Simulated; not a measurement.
# Te4Au2I2, BLYP: a self-consistent calculation at fixed positions

Program: an electronic-structure code (development build), plane waves with its own PAW datasets. The cell is strained, with displaced atoms. It was generated, and needn't be a real material.

## Input

Lengths are in Å, energies in eV and positions fractional. Keys for the starting density, mixing and convergence are left out.

```yaml
crystal:
  lattice:
    - [4.092278, 0.040542, -0.065847]
    - [0.125735, 13.044499, -0.081734]
    - [-0.076967, -0.030805, 4.665426]
  atoms:
    - { symbol: Te, position: [0.493974, 0.083945, 0.164081] }
    - { symbol: Te, position: [0.496122, 0.414328, 0.178032] }
    - { symbol: Te, position: [0.463448, 0.926795, 0.80167] }
    - { symbol: Te, position: [0.502586, 0.585356, 0.814865] }
    - { symbol: Au, position: [0.981335, 0.008773, 0.566833] }
    - { symbol: Au, position: [0.006245, 0.500194, 0.503824] }
    - { symbol: I, position: [0.967146, 0.254981, 0.753894] }
    - { symbol: I, position: [0.994768, 0.744887, 0.249002] }
kpoints:
  mp_grid: { grid: [5, 2, 4], shift: [0.5, 0.0, 0.5] }
magnetization:
  spin_polarized: false
scf:
  occupations: { method: fermi_dirac }
  lower_state_search: "off"
hamiltonian:
  pseudopotentials: { kind: paw }
  xc: blyp
basis:
  ecutwfc: 420
```

## Result

- Free energy: -69401.8276 eV per cell, -8675.2284 eV per atom (its zero depends on the PAW datasets)
- Energy extrapolated to zero smearing: -69401.7912 eV per cell
- Valence electrons: 136
- k-points at the start of the run: 20
- Spin: not polarised

Electrons near each atom are the smooth valence density's integral over a sphere (radii in Å: Te 1.40, Au 1.40, I 1.40). The spheres may overlap, only waves up to 11 Å⁻¹ are summed, and the values aren't ionic charges.

| Atom | Electrons |
|---|---|
| Te 1 | 14.05 |
| Te 2 | 14.02 |
| Te 3 | 14.21 |
| Te 4 | 14.02 |
| Au 5 | 17.96 |
| Au 6 | 17.87 |
| I 7 | 15.07 |
| I 8 | 15.07 |

Long-wave Fourier components of the smooth valence density, as its integral over the cell times exp(-iG·r), in electrons:

| h k l | d, Å | Re | Im |
|---|---|---|---|
| 0 1 0 | 13.042 | -0.43 | -1.93 |
| 0 2 0 | 6.521 | 32.4 | -2.95 |
| 0 0 1 | 4.663 | -8.25 | 7.90 |
| 0 1 -1 | 4.408 | -3.57 | -8.00 |
| 0 1 1 | 4.374 | 6.55 | 5.62 |
| 0 3 0 | 4.347 | 5.37 | -2.65 |
| 1 0 0 | 4.090 | 7.76 | 0.94 |
| 1 1 0 | 3.924 | 1.79 | -0.15 |
| 1 -1 0 | 3.881 | -3.96 | -0.82 |
| 0 2 -1 | 3.816 | -17.7 | -8.11 |
| 0 2 1 | 3.771 | -17.3 | 7.41 |
| 1 2 0 | 3.495 | -15.9 | -3.92 |
| 1 -2 0 | 3.435 | -19.5 | -2.83 |
| 0 4 0 | 3.260 | 27.7 | -1.75 |

This state isn't known to be the ground state.
